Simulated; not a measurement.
# Li2Tb2F12, r2SCAN +U: a self-consistent calculation at fixed positions

Program: an electronic-structure code (development build), plane waves with its own PAW datasets. The cell is a known structure type with other elements put in, at an estimated volume. It was generated, and needn't be a real material.

## Input

Lengths are in Å, energies in eV and positions fractional. Keys for the starting density, mixing and convergence are left out.

```yaml
crystal:
  lattice:
    - [4.958429, 0.0, 0.0]
    - [0.0, 4.958429, 0.0]
    - [0.0, 0.0, 7.35445]
  atoms:
    - { symbol: Li, position: [0.0, 0.0, 0.5] }
    - { symbol: Li, position: [0.0, 0.0, 0.0] }
    - { symbol: Tb, position: [0.5, 0.5, 0.75] }
    - { symbol: Tb, position: [0.5, 0.5, 0.25] }
    - { symbol: F, position: [0.2, 0.262, 0.3224] }
    - { symbol: F, position: [0.738, 0.2, 0.8224] }
    - { symbol: F, position: [0.8, 0.738, 0.3224] }
    - { symbol: F, position: [0.262, 0.8, 0.8224] }
    - { symbol: F, position: [0.8, 0.738, 0.6776] }
    - { symbol: F, position: [0.262, 0.8, 0.1776] }
    - { symbol: F, position: [0.2, 0.262, 0.6776] }
    - { symbol: F, position: [0.738, 0.2, 0.1776] }
    - { symbol: F, position: [0.351, 0.693, 0.5] }
    - { symbol: F, position: [0.307, 0.351, 0.0] }
    - { symbol: F, position: [0.649, 0.307, 0.5] }
    - { symbol: F, position: [0.693, 0.649, 0.0] }
kpoints:
  mp_grid: { grid: [4, 4, 3], shift: [0.0, 0.0, 0.0] }
magnetization:
  spin_polarized: false
scf:
  occupations: { method: fermi_dirac }
hamiltonian:
  pseudopotentials: { kind: paw }
  xc: r2scan
  hubbard:
    projectors: all-electron-ortho-atomic
    sites: [{ species: Tb, l: f, u: 3.38, j: 0.58 }]
basis:
  ecutwfc: 500
```

## Result

- Free energy: -30036.0379 eV per cell, -1877.2524 eV per atom (its zero depends on the PAW datasets)
- Energy extrapolated to zero smearing: -30035.7319 eV per cell
- Valence electrons: 128
- k-points at the start of the run: 26 (the crystal's symmetry wasn't imposed)
- Spin: not polarised

Electrons near each atom are the smooth valence density's integral over a sphere (radii in Å: Li 1.40, Tb 1.40, F 0.96). The spheres may overlap, only waves up to 11 Å⁻¹ are summed, and the values aren't ionic charges.

| Atom | Electrons |
|---|---|
| Li 1 | 2.80 |
| Li 2 | 2.81 |
| Tb 3 | 17.59 |
| Tb 4 | 17.59 |
| F 5 | 6.69 |
| F 6 | 6.69 |
| F 7 | 6.70 |
| F 8 | 6.70 |
| F 9 | 6.70 |
| F 10 | 6.70 |
| F 11 | 6.69 |
| F 12 | 6.69 |
| F 13 | 6.72 |
| F 14 | 6.72 |
| F 15 | 6.72 |
| F 16 | 6.72 |

Eigenvalues of the Hubbard occupation matrices (for one spin):

- Tb 3 4f: 0.03 0.04 0.05 0.82 0.96 0.99 1.00
- Tb 4 4f: 0.03 0.04 0.05 0.82 0.96 0.99 1.00

Long-wave Fourier components of the smooth valence density, as its integral over the cell times exp(-iG·r), in electrons:

| h k l | d, Å | Re | Im |
|---|---|---|---|
| 0 1 0 | 4.958 | -31.8 | -0.01 |
| 1 0 0 | 4.958 | -31.8 | 0.00 |
| 0 1 1 | 4.111 | 1.18 | 0.00 |
| 0 1 -1 | 4.111 | 1.18 | 0.00 |
| 1 0 1 | 4.111 | -1.17 | -0.01 |
| 1 0 -1 | 4.111 | -1.17 | -0.01 |
| 0 0 2 | 3.677 | -27.5 | 0.00 |
| 1 1 0 | 3.506 | 33.0 | 0.03 |
| 1 -1 0 | 3.506 | 33.0 | -0.04 |
| 1 1 1 | 3.165 | 1.75 | 0.00 |
| 1 1 -1 | 3.165 | 1.75 | 0.00 |
| 1 -1 1 | 3.165 | -1.74 | 0.01 |
| 1 -1 -1 | 3.165 | -1.74 | 0.01 |
| 0 1 2 | 2.954 | 12.8 | 0.02 |

This state isn't known to be the ground state.
